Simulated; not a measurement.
# YbTe, r2SCAN: a self-consistent calculation at fixed positions

Program: an electronic-structure code (development build), plane waves with its own PAW datasets. The cell matches entry 1527816 of the Crystallography Open Database, at 1.001 times its volume per atom.

## Input

Lengths are in Å, energies in eV and positions fractional. Keys for the starting density, mixing and convergence are left out.

```yaml
crystal:
  lattice:
    - [0.0, 3.18640739, 3.18640739]
    - [3.18640739, 0.0, 3.18640739]
    - [3.18640739, 3.18640739, 0.0]
  atoms:
    - { symbol: Yb, position: [0.0, 0.0, 0.0] }
    - { symbol: Te, position: [0.5, 0.5, 0.5] }
kpoints:
  mp_grid: { grid: [5, 5, 5], shift: [0.0, 0.0, 0.0] }
magnetization:
  spin_polarized: false
scf:
  occupations: { method: fermi_dirac, width: 0.0277 }
  lower_state_search: standard
hamiltonian:
  pseudopotentials: { kind: paw }
  xc: r2scan
basis:
  ecutwfc: 500
```

## Result

- Free energy: -20804.2886 eV per cell, -10402.1443 eV per atom (its zero depends on the PAW datasets)
- Energy extrapolated to zero smearing: -20804.2860 eV per cell
- Valence electrons: 40
- k-points at the start of the run: 10
- Spin: not polarised

Electrons near each atom are the smooth valence density's integral over a sphere (radii in Å: Yb 1.40, Te 1.40). The spheres may overlap, only waves up to 11 Å⁻¹ are summed, and the values aren't ionic charges.

| Atom | Electrons |
|---|---|
| Yb 1 | 22.00 |
| Te 2 | 14.26 |

Long-wave Fourier components of the smooth valence density, as its integral over the cell times exp(-iG·r), in electrons:

| h k l | d, Å | Re | Im |
|---|---|---|---|
| 0 1 0 | 3.679 | 7.20 | 0.00 |
| 1 0 0 | 3.679 | 7.20 | 0.00 |
| 1 1 1 | 3.679 | 7.20 | 0.00 |
| 0 0 1 | 3.679 | 7.20 | 0.00 |
| 0 1 1 | 3.186 | 27.0 | 0.00 |
| 1 0 1 | 3.186 | 27.0 | 0.00 |
| 1 1 0 | 3.186 | 27.0 | 0.00 |
| 0 1 -1 | 2.253 | 20.4 | 0.00 |
| 1 0 -1 | 2.253 | 20.4 | 0.00 |
| 1 2 1 | 2.253 | 20.4 | 0.00 |
| 1 -1 0 | 2.253 | 20.4 | 0.00 |
| 2 1 1 | 2.253 | 20.4 | 0.00 |
| 1 1 2 | 2.253 | 20.4 | 0.00 |
| 0 2 1 | 1.921 | 5.93 | 0.00 |

This state isn't known to be the ground state.
